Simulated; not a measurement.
# Li2Co2O4, r2SCAN: a self-consistent calculation at fixed positions

Program: an electronic-structure code (development build), plane waves with its own PAW datasets. The cell is a known structure type with other elements put in, at an estimated volume. It was generated, and needn't be a real material.

## Input

Lengths are in Å, energies in eV and positions fractional. Keys for the starting density, mixing and convergence are left out.

```yaml
crystal:
  lattice:
    - [1.381567, 2.392944, 0.0]
    - [-1.381567, 2.392944, 0.0]
    - [0.0, 0.0, 9.893743]
  atoms:
    - { symbol: Li, position: [0.0, 0.0, 0.0] }
    - { symbol: Li, position: [0.0, 0.0, 0.5] }
    - { symbol: Co, position: [0.3333, 0.3334, 0.75], spin: 3.0 }
    - { symbol: Co, position: [0.6666, 0.6667, 0.25], spin: -3.0 }
    - { symbol: O, position: [0.3333, 0.3334, 0.1285] }
    - { symbol: O, position: [0.6666, 0.6667, 0.6285] }
    - { symbol: O, position: [0.3333, 0.3334, 0.3715] }
    - { symbol: O, position: [0.6667, 0.6667, 0.8715] }
kpoints:
  mp_grid: { grid: [7, 7, 2], shift: [0.0, 0.0, 0.0] }
magnetization:
  spin_polarized: true
scf:
  occupations: { method: fermi_dirac }
hamiltonian:
  pseudopotentials: { kind: paw }
  xc: r2scan
basis:
  ecutwfc: 500
```

## Result

- Free energy: -12949.3762 eV per cell, -1618.6720 eV per atom (its zero depends on the PAW datasets)
- Energy extrapolated to zero smearing: -12949.3685 eV per cell
- Valence electrons: 64
- k-points at the start of the run: 50
- Spin: collinear
- Total spin moment of the cell: about 0.0 μB

Electrons near each atom are the smooth valence density's integral over a sphere (radii in Å: Li 1.40, Co 1.39, O 0.95). The spheres may overlap, only waves up to 11 Å⁻¹ are summed, and the values aren't ionic charges. The spin moments are the program's own, from other spheres that don't overlap.

| Atom | Electrons | Spin moment, μB |
|---|---|---|
| Li 1 | 3.71 | 0.00 |
| Li 2 | 3.71 | 0.00 |
| Co 3 | 17.15 | 2.87 |
| Co 4 | 17.15 | -2.87 |
| O 5 | 5.75 | -0.48 |
| O 6 | 5.75 | 0.48 |
| O 7 | 5.75 | -0.48 |
| O 8 | 5.75 | 0.48 |

Long-wave Fourier components of the smooth valence density, as its integral over the cell times exp(-iG·r), in electrons:

| h k l | d, Å | Re | Im |
|---|---|---|---|
| 0 0 2 | 4.947 | -25.7 | 0.00 |
| 0 0 4 | 2.473 | 10.1 | 0.00 |
| 0 1 0 | 2.393 | -15.1 | 0.01 |
| 1 0 0 | 2.393 | -15.1 | -0.01 |
| 1 1 0 | 2.393 | -15.1 | 0.00 |
| 0 1 1 | 2.326 | 9.37 | 0.00 |
| 0 1 -1 | 2.326 | -9.37 | 0.00 |
| 1 0 1 | 2.326 | 9.37 | 0.01 |
| 1 0 -1 | 2.326 | -9.37 | 0.00 |
| 1 1 1 | 2.326 | -9.37 | 0.00 |
| 1 1 -1 | 2.326 | 9.37 | 0.00 |
| 0 1 2 | 2.154 | 13.5 | 0.00 |
| 0 1 -2 | 2.154 | 13.5 | 0.00 |
| 1 0 2 | 2.154 | 13.5 | 0.01 |

This state isn't known to be the ground state.
